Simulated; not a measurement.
# SrTe5, PBE: a self-consistent calculation at fixed positions

Program: an electronic-structure code (development build), plane waves with its own PAW datasets. The cell is a known structure type with other elements put in, at an estimated volume. It was generated, and needn't be a real material.

## Input

Lengths are in Å, energies in eV and positions fractional. Keys for the starting density, mixing and convergence are left out.

```yaml
crystal:
  lattice:
    - [0.0, 0.0, 6.091983]
    - [4.44156, -4.44156, 3.045991]
    - [4.44156, 4.44156, -3.045991]
  atoms:
    - { symbol: Sr, position: [0.0, 0.0, 0.0] }
    - { symbol: Te, position: [0.113, 0.172, 0.398] }
    - { symbol: Te, position: [0.285, 0.602, 0.172] }
    - { symbol: Te, position: [0.887, 0.828, 0.602] }
    - { symbol: Te, position: [0.715, 0.398, 0.828] }
    - { symbol: Te, position: [0.5, 0.0, 0.0] }
kpoints:
  mp_grid: { grid: [4, 3, 3], shift: [0.5, 0.0, 0.0] }
magnetization:
  spin_polarized: false
scf:
  occupations: { method: fermi_dirac }
  lower_state_search: "off"
hamiltonian:
  pseudopotentials: { kind: paw }
  xc: pbe
basis:
  ecutwfc: 420
```

## Result

- Free energy: -38439.5101 eV per cell, -6406.5850 eV per atom (its zero depends on the PAW datasets)
- Energy extrapolated to zero smearing: -38439.3539 eV per cell
- Valence electrons: 90
- k-points at the start of the run: 18
- Spin: not polarised

Electrons near each atom are the smooth valence density's integral over a sphere (radii in Å: Sr 1.40, Te 1.40). The spheres may overlap, only waves up to 11 Å⁻¹ are summed, and the values aren't ionic charges.

| Atom | Electrons |
|---|---|
| Sr 1 | 8.55 |
| Te 2 | 13.92 |
| Te 3 | 13.92 |
| Te 4 | 13.92 |
| Te 5 | 13.92 |
| Te 6 | 13.94 |

Long-wave Fourier components of the smooth valence density, as its integral over the cell times exp(-iG·r), in electrons:

| h k l | d, Å | Re | Im |
|---|---|---|---|
| 0 0 1 | 6.281 | 12.8 | 0.00 |
| 0 1 0 | 6.281 | 12.8 | 0.00 |
| 1 1 -1 | 5.024 | 8.31 | 0.00 |
| 1 0 0 | 5.024 | 8.31 | 0.00 |
| 1 0 -1 | 5.024 | 8.31 | 0.00 |
| 1 1 0 | 5.024 | 8.31 | 0.00 |
| 0 1 -1 | 4.442 | 0.54 | 0.00 |
| 0 1 1 | 4.442 | 0.54 | 0.00 |
| 1 0 1 | 3.328 | -44.7 | 0.00 |
| 1 0 -2 | 3.328 | 5.67 | 0.00 |
| 1 1 -2 | 3.328 | -44.7 | 0.00 |
| 1 2 0 | 3.328 | -44.7 | 0.00 |
| 1 2 -1 | 3.328 | 5.67 | 0.00 |
| 1 -1 0 | 3.328 | 5.67 | 0.00 |

This state isn't known to be the ground state.
